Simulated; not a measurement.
# Si4Nb4Ir4, r2SCAN: a self-consistent calculation at fixed positions

Program: an electronic-structure code (development build), plane waves with its own PAW datasets. The cell is a known structure type with other elements put in, at an estimated volume. It was generated, and needn't be a real material.

## Input

Lengths are in Å, energies in eV and positions fractional. Keys for the starting density, mixing and convergence are left out.

```yaml
crystal:
  lattice:
    - [6.398578, 0.0, 0.0]
    - [0.0, 3.797273, 0.0]
    - [0.0, 0.0, 7.287707]
  atoms:
    - { symbol: Si, position: [0.7327, 0.25, 0.3772] }
    - { symbol: Si, position: [0.7673, 0.75, 0.8772] }
    - { symbol: Si, position: [0.2327, 0.25, 0.1228] }
    - { symbol: Si, position: [0.2673, 0.75, 0.6228] }
    - { symbol: Nb, position: [0.97618, 0.25, 0.6721] }
    - { symbol: Nb, position: [0.52382, 0.75, 0.1721] }
    - { symbol: Nb, position: [0.47618, 0.25, 0.8279] }
    - { symbol: Nb, position: [0.02382, 0.75, 0.3279] }
    - { symbol: Ir, position: [0.35459, 0.25, 0.43558] }
    - { symbol: Ir, position: [0.14541, 0.75, 0.93558] }
    - { symbol: Ir, position: [0.85459, 0.25, 0.06442] }
    - { symbol: Ir, position: [0.64541, 0.75, 0.56442] }
kpoints:
  mp_grid: { grid: [3, 5, 3], shift: [0.0, 0.0, 0.0] }
magnetization:
  spin_polarized: false
scf:
  occupations: { method: fermi_dirac, width: 0.0803 }
  lower_state_search: "off"
hamiltonian:
  pseudopotentials: { kind: paw }
  xc: r2scan
basis:
  ecutwfc: 500
```

## Result

- Free energy: -68616.9002 eV per cell, -5718.0750 eV per atom (its zero depends on the PAW datasets)
- Energy extrapolated to zero smearing: -68616.8664 eV per cell
- Valence electrons: 136
- k-points at the start of the run: 12
- Spin: not polarised

Electrons near each atom are the smooth valence density's integral over a sphere (radii in Å: Si 1.40, Nb 1.40, Ir 1.40). The spheres may overlap, only waves up to 11 Å⁻¹ are summed, and the values aren't ionic charges.

| Atom | Electrons |
|---|---|
| Si 1 | 4.23 |
| Si 2 | 4.23 |
| Si 3 | 4.23 |
| Si 4 | 4.23 |
| Nb 5 | 11.33 |
| Nb 6 | 11.33 |
| Nb 7 | 11.33 |
| Nb 8 | 11.33 |
| Ir 9 | 16.41 |
| Ir 10 | 16.41 |
| Ir 11 | 16.41 |
| Ir 12 | 16.41 |

Long-wave Fourier components of the smooth valence density, as its integral over the cell times exp(-iG·r), in electrons:

| h k l | d, Å | Re | Im |
|---|---|---|---|
| 1 0 1 | 4.808 | 13.1 | 0.00 |
| 1 0 -1 | 4.808 | 13.1 | 0.00 |
| 0 0 2 | 3.644 | 14.5 | 0.00 |
| 0 1 1 | 3.368 | 5.30 | 0.00 |
| 0 1 -1 | 3.368 | -5.30 | 0.00 |
| 2 0 0 | 3.199 | 11.7 | 0.00 |
| 1 0 2 | 3.166 | 22.6 | 0.00 |
| 1 0 -2 | 3.166 | -22.6 | 0.00 |
| 1 1 1 | 2.980 | 23.9 | 0.00 |
| 1 1 -1 | 2.980 | 23.9 | 0.00 |
| 1 -1 1 | 2.980 | -23.9 | 0.00 |
| 1 -1 -1 | 2.980 | -23.9 | 0.00 |
| 2 0 1 | 2.929 | 7.45 | 0.00 |
| 2 0 -1 | 2.929 | -7.45 | 0.00 |

This state isn't known to be the ground state.
